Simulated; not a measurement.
# Cu4S8Y4, PBE: a self-consistent calculation at fixed positions

Program: an electronic-structure code (development build), plane waves with its own PAW datasets. The cell matches entry 1526830 of the Crystallography Open Database, at 0.974 times its volume per atom.

## Input

Lengths are in Å, energies in eV and positions fractional. Keys for the starting density, mixing and convergence are left out.

```yaml
crystal:
  lattice:
    - [13.336534, 0.0, 0.0]
    - [0.0, 3.946734, 0.0]
    - [0.0, 0.0, 6.236339]
  atoms:
    - { symbol: Cu, position: [0.4465, 0.25, 0.3919] }
    - { symbol: Cu, position: [0.0535, 0.75, 0.8919] }
    - { symbol: Cu, position: [0.9465, 0.25, 0.1081] }
    - { symbol: Cu, position: [0.5535, 0.75, 0.6081] }
    - { symbol: S, position: [0.4623, 0.25, 0.7597] }
    - { symbol: S, position: [0.0377, 0.75, 0.2597] }
    - { symbol: S, position: [0.9623, 0.25, 0.7403] }
    - { symbol: S, position: [0.5377, 0.75, 0.2403] }
    - { symbol: "Y", position: [0.13488, 0.25, 0.4925] }
    - { symbol: "Y", position: [0.36512, 0.75, 0.9925] }
    - { symbol: "Y", position: [0.63488, 0.25, 0.0075] }
    - { symbol: "Y", position: [0.86512, 0.75, 0.5075] }
    - { symbol: S, position: [0.2934, 0.25, 0.231] }
    - { symbol: S, position: [0.2066, 0.75, 0.731] }
    - { symbol: S, position: [0.7934, 0.25, 0.269] }
    - { symbol: S, position: [0.7066, 0.75, 0.769] }
kpoints:
  mp_grid: { grid: [2, 5, 3], shift: [0.5, 0.0, 0.0] }
magnetization:
  spin_polarized: false
scf:
  occupations: { method: fermi_dirac }
  lower_state_search: "off"
hamiltonian:
  pseudopotentials: { kind: paw }
  xc: pbe
basis:
  ecutwfc: 420
```

## Result

- Free energy: -49134.0560 eV per cell, -3070.8785 eV per atom (its zero depends on the PAW datasets)
- Energy extrapolated to zero smearing: -49134.0559 eV per cell
- Valence electrons: 168
- k-points at the start of the run: 6
- Spin: not polarised

Electrons near each atom are the smooth valence density's integral over a sphere (radii in Å: Cu 1.40, S 1.32, Y 1.40). The spheres may overlap, only waves up to 11 Å⁻¹ are summed, and the values aren't ionic charges.

| Atom | Electrons |
|---|---|
| Cu 1 | 18.60 |
| Cu 2 | 18.60 |
| Cu 3 | 18.60 |
| Cu 4 | 18.60 |
| S 5 | 5.50 |
| S 6 | 5.50 |
| S 7 | 5.50 |
| S 8 | 5.50 |
| Y 9 | 8.87 |
| Y 10 | 8.87 |
| Y 11 | 8.87 |
| Y 12 | 8.87 |
| S 13 | 5.50 |
| S 14 | 5.50 |
| S 15 | 5.50 |
| S 16 | 5.50 |

Long-wave Fourier components of the smooth valence density, as its integral over the cell times exp(-iG·r), in electrons:

| h k l | d, Å | Re | Im |
|---|---|---|---|
| 2 0 0 | 6.668 | 51.8 | 0.00 |
| 1 0 1 | 5.649 | 27.0 | 0.00 |
| 1 0 -1 | 5.649 | 27.0 | 0.00 |
| 2 0 1 | 4.555 | 25.9 | 0.00 |
| 2 0 -1 | 4.555 | -25.9 | 0.00 |
| 3 0 1 | 3.620 | 47.2 | 0.00 |
| 3 0 -1 | 3.620 | 47.2 | 0.00 |
| 2 1 0 | 3.396 | 27.2 | 0.00 |
| 2 -1 0 | 3.396 | -27.2 | 0.00 |
| 0 1 1 | 3.335 | -39.3 | 0.00 |
| 0 1 -1 | 3.335 | 39.3 | 0.00 |
| 4 0 0 | 3.334 | 4.04 | 0.00 |
| 1 1 1 | 3.235 | 30.7 | 0.00 |
| 1 1 -1 | 3.235 | 30.7 | 0.00 |

This state isn't known to be the ground state.
